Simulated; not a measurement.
# Mg2Pb2Li4, a composed functional: a self-consistent calculation at fixed positions

Program: an electronic-structure code (development build), plane waves with its own PAW datasets. The cell is a known structure type with other elements put in, at an estimated volume, with no exact symmetry. It was generated, and needn't be a real material.

## Input

Lengths are in Å, energies in eV and positions fractional. Keys for the starting density, mixing and convergence are left out.

```yaml
crystal:
  lattice:
    - [-3.39313983, 0.00598291, 3.40252337]
    - [3.38314327, -0.00663098, 3.39252681]
    - [-0.01261389, 6.78736946, -0.00064707]
  atoms:
    - { symbol: Mg, position: [0.980858, 0.9749, 0.997236] }
    - { symbol: Mg, position: [0.475231, 0.477501, 0.471657] }
    - { symbol: Pb, position: [0.964159, 0.988972, 0.479753] }
    - { symbol: Pb, position: [0.461043, 0.51772, 0.031039] }
    - { symbol: Li, position: [0.923542, 0.553841, 0.230454] }
    - { symbol: Li, position: [0.508993, 0.878847, 0.714872] }
    - { symbol: Li, position: [0.034173, 0.582395, 0.697127] }
    - { symbol: Li, position: [0.531123, 0.999205, 0.246955] }
kpoints:
  mp_grid: { grid: [4, 4, 3], shift: [0.5, 0.5, 0.0] }
magnetization:
  spin_polarized: false
scf:
  occupations: { method: fermi_dirac }
  lower_state_search: "off"
hamiltonian:
  pseudopotentials: { kind: paw }
  xc: { exchange: { b88: 0.8, slater: 0.2 }, correlation: lda }
basis:
  ecutwfc: 420
```

## Result

- Free energy: -28604.6625 eV per cell, -3575.5828 eV per atom (its zero depends on the PAW datasets)
- Energy extrapolated to zero smearing: -28604.6292 eV per cell
- Valence electrons: 60
- k-points at the start of the run: 24
- Spin: not polarised

Electrons near each atom are the smooth valence density's integral over a sphere (radii in Å: Mg 1.40, Pb 1.40, Li 1.40). The spheres may overlap, only waves up to 11 Å⁻¹ are summed, and the values aren't ionic charges.

| Atom | Electrons |
|---|---|
| Mg 1 | 8.84 |
| Mg 2 | 8.91 |
| Pb 3 | 12.25 |
| Pb 4 | 12.22 |
| Li 5 | 2.90 |
| Li 6 | 2.76 |
| Li 7 | 2.83 |
| Li 8 | 2.86 |

Long-wave Fourier components of the smooth valence density, as the integral over the cell of the density times exp(-iG·r), in electrons:

| h k l | d, Å | Re | Im |
|---|---|---|---|
| 0 0 1 | 6.787 | -1.05 | -5.58 |
| 1 0 0 | 4.805 | -0.20 | 0.70 |
| 0 1 0 | 4.791 | -0.21 | 5.73 |
| 1 0 1 | 3.926 | -1.55 | 0.26 |
| 0 1 -1 | 3.919 | -1.59 | 0.39 |
| 1 0 -1 | 3.917 | -4.23 | -4.20 |
| 0 1 1 | 3.909 | -4.91 | 3.88 |
| 1 1 0 | 3.397 | 24.0 | 8.01 |
| 0 0 2 | 3.394 | 23.3 | -0.89 |
| 1 -1 0 | 3.388 | 24.7 | 3.89 |
| 1 1 -1 | 3.038 | -0.11 | 1.04 |
| 1 1 1 | 3.038 | 1.68 | -3.90 |
| 1 -1 1 | 3.036 | -0.80 | -2.55 |
| 1 -1 -1 | 3.027 | 1.41 | 4.04 |

This state isn't known to be the ground state.
